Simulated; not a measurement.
# Au6Pr2, PBE +U: a self-consistent calculation at fixed positions

Program: an electronic-structure code (development build), plane waves with its own PAW datasets. The cell is a known structure type with other elements put in, at an estimated volume. It was generated, and needn't be a real material.

## Input

Lengths are in Å, energies in eV and positions fractional. Keys for the starting density, mixing and convergence are left out.

```yaml
crystal:
  lattice:
    - [4.3819247, 0.0, 4.3819247]
    - [0.0, 4.3819247, 0.0]
    - [4.3819247, 0.0, -4.3819247]
  atoms:
    - { symbol: Au, position: [0.25, 0.5, 0.75], spin: 0.0 }
    - { symbol: Au, position: [0.75, 0.5, 0.25], spin: 0.0 }
    - { symbol: Au, position: [0.0, 0.0, 0.5], spin: 0.0 }
    - { symbol: Au, position: [0.5, 0.0, 0.0], spin: 0.0 }
    - { symbol: Au, position: [0.25, 0.5, 0.25], spin: 0.0 }
    - { symbol: Au, position: [0.75, 0.5, 0.75], spin: 0.0 }
    - { symbol: Pr, position: [0.0, 0.0, 0.0], spin: 2.0 }
    - { symbol: Pr, position: [0.5, 0.0, 0.5], spin: 2.0 }
kpoints:
  mp_grid: { grid: [3, 4, 3], shift: [0.5, 0.5, 0.5] }
magnetization:
  spin_polarized: true
scf:
  occupations: { method: methfessel_paxton, width: 0.0941 }
hamiltonian:
  pseudopotentials: { kind: paw }
  xc: pbe
  hubbard:
    projectors: all-electron-ortho-atomic
    sites: [{ species: Pr, l: f, u: 5.54, j: 0.64 }]
basis:
  ecutwfc: 420
```

## Result

- Free energy: -92767.8717 eV per cell, -11595.9840 eV per atom (its zero depends on the PAW datasets)
- Energy extrapolated to zero smearing: -92767.8714 eV per cell
- Valence electrons: 140
- k-points at the start of the run: 18 (the crystal's symmetry wasn't imposed)
- Spin: collinear
- Total spin moment of the cell: about 4.4 μB

Electrons near each atom are the smooth valence density's integral over a sphere (radii in Å: Au 1.40, Pr 1.40). The spheres may overlap, only waves up to 11 Å⁻¹ are summed, and the values aren't ionic charges. The spin moments are the program's own, from other spheres that don't overlap.

| Atom | Electrons | Spin moment, μB |
|---|---|---|
| Au 1 | 17.83 | 0.03 |
| Au 2 | 17.83 | 0.03 |
| Au 3 | 17.84 | 0.02 |
| Au 4 | 17.84 | 0.02 |
| Au 5 | 17.84 | 0.03 |
| Au 6 | 17.84 | 0.03 |
| Pr 7 | 10.40 | 2.02 |
| Pr 8 | 10.40 | 2.02 |

Long-wave Fourier components of the smooth valence density, as its integral over the cell times exp(-iG·r), in electrons:

| h k l | d, Å | Re | Im |
|---|---|---|---|
| 0 1 0 | 4.382 | -13.4 | 0.00 |
| 1 0 1 | 4.382 | -13.4 | 0.00 |
| 1 0 -1 | 4.382 | -13.4 | 0.00 |
| 0 0 2 | 3.099 | -12.4 | 0.00 |
| 1 1 1 | 3.099 | -12.5 | 0.00 |
| 1 1 -1 | 3.099 | -12.4 | 0.00 |
| 1 -1 1 | 3.099 | -12.5 | 0.00 |
| 1 -1 -1 | 3.099 | -12.4 | 0.00 |
| 2 0 0 | 3.099 | -12.4 | 0.00 |
| 0 1 2 | 2.530 | 67.4 | 0.00 |
| 0 1 -2 | 2.530 | 67.4 | 0.00 |
| 2 1 0 | 2.530 | 67.4 | 0.00 |
| 2 -1 0 | 2.530 | 67.4 | 0.00 |
| 0 2 0 | 2.191 | 55.0 | 0.00 |

This state isn't known to be the ground state. An open f shell has many self-consistent states, and a run often ends in a higher one.
